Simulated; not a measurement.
# AgI, a composed functional: a self-consistent calculation at fixed positions

Program: an electronic-structure code (development build), plane waves with its own PAW datasets. The cell is a known structure type with other elements put in, at an estimated volume. It was generated, and needn't be a real material.

## Input

Lengths are in Å, energies in eV and positions fractional. Keys for the starting density, mixing and convergence are left out.

```yaml
crystal:
  lattice:
    - [0.0, 3.161728, 3.161728]
    - [3.161728, 0.0, 3.161728]
    - [3.161728, 3.161728, 0.0]
  atoms:
    - { symbol: Ag, position: [0.0, 0.0, 0.0] }
    - { symbol: I, position: [0.25, 0.25, 0.25] }
kpoints:
  mp_grid: { grid: [3, 3, 3], shift: [0, 0, 0] }
magnetization:
  spin_polarized: false
scf:
  occupations: { method: methfessel_paxton, width: 0.0129 }
hamiltonian:
  pseudopotentials: { kind: paw }
  xc: { exchange: pbe, correlation: pbe, exx: { coeff: 0.42, omega: 0.2 } }
basis:
  ecutwfc: 420
```

## Result

The hybrid ran on the mesh above. Its free energy and density were then corrected to a 5×5×5 mesh, by adding the change that a PBE run showed between the two meshes.

- Free energy: -15117.7139 eV per cell, -7558.8570 eV per atom (its zero depends on the PAW datasets)
- Valence electrons: 36
- k-points at the start of the run: 4
- Spin: not polarised

Electrons near each atom are the smooth valence density's integral over a sphere (radii in Å: Ag 1.40, I 1.40). The spheres may overlap, only waves up to 11 Å⁻¹ are summed, and the values aren't ionic charges.

| Atom | Electrons |
|---|---|
| Ag 1 | 18.11 |
| I 2 | 15.21 |

Long-wave Fourier components of the smooth valence density, as its integral over the cell times exp(-iG·r), in electrons:

| h k l | d, Å | Re | Im |
|---|---|---|---|
| 0 0 1 | 3.651 | 14.3 | -11.7 |
| 0 1 0 | 3.651 | 14.3 | -11.7 |
| 1 0 0 | 3.651 | 14.3 | -11.7 |
| 1 1 1 | 3.651 | 14.3 | 11.7 |
| 0 1 1 | 3.162 | 2.59 | 0.00 |
| 1 0 1 | 3.162 | 2.59 | 0.00 |
| 1 1 0 | 3.162 | 2.59 | 0.00 |
| 0 1 -1 | 2.236 | 17.2 | 0.00 |
| 1 0 -1 | 2.236 | 17.2 | 0.00 |
| 1 1 2 | 2.236 | 17.2 | 0.00 |
| 1 2 1 | 2.236 | 17.2 | 0.00 |
| 1 -1 0 | 2.236 | 17.2 | 0.00 |
| 2 1 1 | 2.236 | 17.2 | 0.00 |
| 0 1 2 | 1.907 | 7.88 | 6.03 |

This state isn't known to be the ground state.
